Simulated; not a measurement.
# Ga2GeMn3Dy3, PBE: a self-consistent calculation at fixed positions

Program: an electronic-structure code (development build), plane waves with its own PAW datasets. The cell is a known structure type with other elements put in, then strained and with its atoms displaced. It was generated, and needn't be a real material.

## Input

Lengths are in Å, energies in eV and positions fractional. Keys for the starting density, mixing and convergence are left out.

```yaml
crystal:
  lattice:
    - [7.002399, -0.010771, -0.014962]
    - [-3.510527, 6.087498, 0.008508]
    - [-0.009134, 0.000724, 4.323063]
  atoms:
    - { symbol: Ga, position: [0.340083, 0.65493, 0.995334] }
    - { symbol: Ga, position: [0.674744, 0.327207, 0.981718] }
    - { symbol: Ge, position: [0.996854, 0.00223, 0.491373] }
    - { symbol: Mn, position: [0.24391, 0.984875, 0.987164], spin: 4.5 }
    - { symbol: Mn, position: [0.728791, 0.738153, 0.016349], spin: -4.5 }
    - { symbol: Mn, position: [0.008305, 0.251588, 0.016386], spin: 4.5 }
    - { symbol: Dy, position: [0.559876, 0.98024, 0.510147], spin: -5.0 }
    - { symbol: Dy, position: [0.404612, 0.425416, 0.49935], spin: 5.0 }
    - { symbol: Dy, position: [0.991912, 0.551682, 0.503631], spin: -5.0 }
kpoints:
  mp_grid: { grid: [3, 3, 4], shift: [0.5, 0.0, 0.5] }
magnetization:
  spin_polarized: true
scf:
  occupations: { method: methfessel_paxton, width: 0.0209 }
hamiltonian:
  pseudopotentials: { kind: paw }
  xc: pbe
basis:
  ecutwfc: 420
```

## Result

- Free energy: -55375.3626 eV per cell, -6152.8181 eV per atom (its zero depends on the PAW datasets)
- Energy extrapolated to zero smearing: -55375.3626 eV per cell
- Valence electrons: 145
- k-points at the start of the run: 18
- Spin: collinear
- Total spin moment of the cell: about -1.0 μB

Electrons near each atom are the smooth valence density's integral over a sphere (radii in Å: Ga 1.40, Ge 1.40, Mn 1.40, Dy 1.40). The spheres may overlap, only waves up to 11 Å⁻¹ are summed, and the values aren't ionic charges. The spin moments are the program's own, from other spheres that don't overlap.

| Atom | Electrons | Spin moment, μB |
|---|---|---|
| Ga 1 | 12.39 | -0.01 |
| Ga 2 | 12.21 | -0.03 |
| Ge 3 | 12.98 | -0.02 |
| Mn 4 | 14.04 | 3.69 |
| Mn 5 | 14.14 | -3.44 |
| Mn 6 | 14.20 | 3.45 |
| Dy 7 | 17.85 | -4.69 |
| Dy 8 | 17.86 | 4.71 |
| Dy 9 | 17.86 | -4.69 |

Long-wave Fourier components of the smooth valence density, as its integral over the cell times exp(-iG·r), in electrons:

| h k l | d, Å | Re | Im |
|---|---|---|---|
| 0 1 0 | 6.082 | -1.99 | 0.23 |
| 1 -1 0 | 6.077 | 0.24 | 6.69 |
| 1 0 0 | 6.061 | -0.06 | -2.57 |
| 0 0 1 | 4.323 | 0.39 | 0.67 |
| 1 -1 -1 | 3.529 | -0.27 | 1.73 |
| 1 0 -1 | 3.525 | -0.52 | 4.24 |
| 0 1 1 | 3.524 | 1.81 | 1.18 |
| 0 1 -1 | 3.523 | 0.95 | 0.42 |
| 1 -1 1 | 3.516 | 4.82 | -5.79 |
| 1 0 1 | 3.514 | 1.21 | -1.16 |
| 1 -2 0 | 3.514 | 3.14 | -2.97 |
| 1 1 0 | 3.504 | -0.12 | -5.12 |
| 2 -1 0 | 3.501 | 3.60 | -5.63 |
| 0 2 0 | 3.041 | 20.6 | 5.09 |

A later search on this cell and these settings reached a state 3.8 meV per atom lower, so the state above isn't the ground state. An open f shell has many self-consistent states, and a run often ends in a higher one.
